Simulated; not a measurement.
# HGa, PBE: a self-consistent calculation at fixed positions

Program: an electronic-structure code (development build), plane waves with its own PAW datasets. The cell is a known structure type with other elements put in, then strained and with its atoms displaced. It was generated, and needn't be a real material.

## Input

Lengths are in Å, energies in eV and positions fractional. Keys for the starting density, mixing and convergence are left out.

```yaml
crystal:
  lattice:
    - [-0.014056, 1.892689, 1.995688]
    - [1.927083, -0.041962, 2.023594]
    - [1.958125, 1.951636, -0.073004]
  atoms:
    - { symbol: H, position: [0.498102, 0.504825, 0.555604] }
    - { symbol: Ga, position: [0.028172, 0.017642, 0.004266] }
kpoints:
  mp_grid: { grid: [8, 8, 8], shift: [0.0, 0.0, 0.0] }
magnetization:
  spin_polarized: false
scf:
  occupations: { method: fermi_dirac }
  lower_state_search: "off"
hamiltonian:
  pseudopotentials: { kind: paw }
  xc: pbe
basis:
  ecutwfc: 420
```

## Result

- Free energy: -3797.1623 eV per cell, -1898.5812 eV per atom (its zero depends on the PAW datasets)
- Energy extrapolated to zero smearing: -3797.1574 eV per cell
- Valence electrons: 14
- k-points at the start of the run: 260
- Spin: not polarised

Electrons near each atom are the smooth valence density's integral over a sphere (radii in Å: H 0.66, Ga 1.40). The spheres may overlap, only waves up to 11 Å⁻¹ are summed, and the values aren't ionic charges.

| Atom | Electrons |
|---|---|
| H 1 | 0.68 |
| Ga 2 | 12.46 |

Long-wave Fourier components of the smooth valence density, as its integral over the cell times exp(-iG·r), in electrons:

| h k l | d, Å | Re | Im |
|---|---|---|---|
| 0 0 1 | 2.345 | 7.31 | -0.03 |
| 0 1 0 | 2.297 | 7.13 | -0.83 |
| 1 0 0 | 2.255 | 6.96 | -1.34 |
| 1 1 1 | 2.236 | 6.70 | -2.15 |
| 1 1 0 | 2.044 | 7.20 | -2.00 |
| 0 1 1 | 1.949 | 7.09 | -1.09 |
| 1 0 1 | 1.941 | 6.99 | -1.50 |
| 0 1 -1 | 1.444 | 5.33 | -0.36 |
| 1 0 -1 | 1.427 | 5.22 | -0.68 |
| 1 2 1 | 1.395 | 4.70 | -2.13 |
| 1 1 2 | 1.381 | 4.76 | -1.77 |
| 2 1 1 | 1.373 | 4.47 | -2.37 |
| 1 -1 0 | 1.370 | 5.03 | -0.31 |
| 1 1 -1 | 1.248 | 4.05 | -1.17 |

This state isn't known to be the ground state.
